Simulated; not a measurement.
# TlBe3, revPBE with spin-orbit coupling: a self-consistent calculation at fixed positions

Program: an electronic-structure code (development build), plane waves with its own PAW datasets. The cell is a known structure type with other elements put in, at an estimated volume. It was generated, and needn't be a real material.

## Input

Lengths are in Å, energies in eV and positions fractional. Keys for the starting density, mixing and convergence are left out.

```yaml
crystal:
  lattice:
    - [3.797051, 0.0, 0.0]
    - [0.0, 3.797051, 0.0]
    - [0.0, 0.0, 3.797051]
  atoms:
    - { symbol: Tl, position: [0.0, 0.0, 0.0] }
    - { symbol: Be, position: [0.0, 0.5, 0.5] }
    - { symbol: Be, position: [0.5, 0.0, 0.5] }
    - { symbol: Be, position: [0.5, 0.5, 0.0] }
kpoints:
  mp_grid: { grid: [5, 5, 5], shift: [0.0, 0.0, 0.0] }
magnetization:
  noncollinear: true
  spin_orbit: true
scf:
  occupations: { method: fermi_dirac, width: 0.017 }
hamiltonian:
  pseudopotentials: { kind: paw_fr }
  xc: revpbe
basis:
  ecutwfc: 420
```

## Result

- Free energy: -11767.8391 eV per cell, -2941.9598 eV per atom (its zero depends on the PAW datasets)
- Energy extrapolated to zero smearing: -11767.8383 eV per cell
- Valence electrons: 19
- k-points at the start of the run: 10
- Spin: spinor wavefunctions, with every site's spin moment under 0.01 μB

Electrons near each atom are the smooth valence density's integral over a sphere (radii in Å: Tl 1.40, Be 1.31). The spheres may overlap, only waves up to 11 Å⁻¹ are summed, and the values aren't ionic charges.

| Atom | Electrons |
|---|---|
| Tl 1 | 11.60 |
| Be 2 | 1.63 |
| Be 3 | 1.63 |
| Be 4 | 1.63 |

Long-wave Fourier components of the smooth valence density, as its integral over the cell times exp(-iG·r), in electrons:

| h k l | d, Å | Re | Im |
|---|---|---|---|
| 0 0 1 | 3.797 | 7.66 | 0.00 |
| 0 1 0 | 3.797 | 7.66 | 0.00 |
| 1 0 0 | 3.797 | 7.66 | 0.00 |
| 0 1 1 | 2.685 | 5.74 | 0.00 |
| 0 1 -1 | 2.685 | 5.74 | 0.00 |
| 1 0 1 | 2.685 | 5.74 | 0.00 |
| 1 0 -1 | 2.685 | 5.74 | 0.00 |
| 1 1 0 | 2.685 | 5.74 | 0.00 |
| 1 -1 0 | 2.685 | 5.74 | 0.00 |
| 1 1 1 | 2.192 | 4.64 | 0.00 |
| 1 1 -1 | 2.192 | 4.64 | 0.00 |
| 1 -1 1 | 2.192 | 4.64 | 0.00 |
| 1 -1 -1 | 2.192 | 4.64 | 0.00 |
| 0 0 2 | 1.899 | 3.25 | 0.00 |

This state isn't known to be the ground state.
